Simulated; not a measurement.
# O3PbTi, r2SCAN: a self-consistent calculation at fixed positions

Program: an electronic-structure code (development build), plane waves with its own PAW datasets. The cell matches entry 1521255 of the Crystallography Open Database, at 1.000 times its volume per atom.

## Input

Lengths are in Å, energies in eV and positions fractional. Keys for the starting density, mixing and convergence are left out.

```yaml
crystal:
  lattice:
    - [3.9039, 0.0, 0.0]
    - [0.0, 3.9039, 0.0]
    - [0.0, 0.0, 4.1348]
  atoms:
    - { symbol: O, position: [0.5, 0.0, 0.613] }
    - { symbol: O, position: [0.0, 0.5, 0.613] }
    - { symbol: O, position: [0.5, 0.5, 0.1339] }
    - { symbol: Pb, position: [0.0, 0.0, 0.0] }
    - { symbol: Ti, position: [0.5, 0.5, 0.5281] }
kpoints:
  mp_grid: { grid: [5, 5, 4], shift: [0.5, 0.5, 0.0] }
magnetization:
  spin_polarized: false
scf:
  occupations: { method: cold, width: 0.2488 }
  lower_state_search: "off"
hamiltonian:
  pseudopotentials: { kind: paw }
  xc: r2scan
basis:
  ecutwfc: 500
```

## Result

- Free energy: -16135.6363 eV per cell, -3227.1273 eV per atom (its zero depends on the PAW datasets)
- Energy extrapolated to zero smearing: -16135.6363 eV per cell
- Valence electrons: 44
- k-points at the start of the run: 18
- Spin: not polarised

Electrons near each atom are the smooth valence density's integral over a sphere (radii in Å: O 0.95, Pb 1.40, Ti 1.40). The spheres may overlap, only waves up to 11 Å⁻¹ are summed, and the values aren't ionic charges.

| Atom | Electrons |
|---|---|
| O 1 | 5.75 |
| O 2 | 5.75 |
| O 3 | 5.84 |
| Pb 4 | 11.82 |
| Ti 5 | 12.49 |

Long-wave Fourier components of the smooth valence density, as its integral over the cell times exp(-iG·r), in electrons:

| h k l | d, Å | Re | Im |
|---|---|---|---|
| 0 0 1 | 4.135 | -3.52 | 4.42 |
| 0 1 0 | 3.904 | -4.34 | 0.00 |
| 1 0 0 | 3.904 | -4.34 | 0.00 |
| 0 1 1 | 2.839 | 10.9 | 2.03 |
| 0 1 -1 | 2.839 | 10.9 | -2.03 |
| 1 0 1 | 2.839 | 10.9 | 2.03 |
| 1 0 -1 | 2.839 | 10.9 | -2.03 |
| 1 1 0 | 2.760 | 9.23 | 0.00 |
| 1 -1 0 | 2.760 | 9.23 | 0.00 |
| 1 1 1 | 2.296 | 7.74 | -6.51 |
| 1 1 -1 | 2.296 | 7.74 | 6.51 |
| 1 -1 1 | 2.296 | 7.74 | -6.51 |
| 1 -1 -1 | 2.296 | 7.74 | 6.51 |
| 0 0 2 | 2.067 | 9.76 | -11.3 |

This state isn't known to be the ground state.
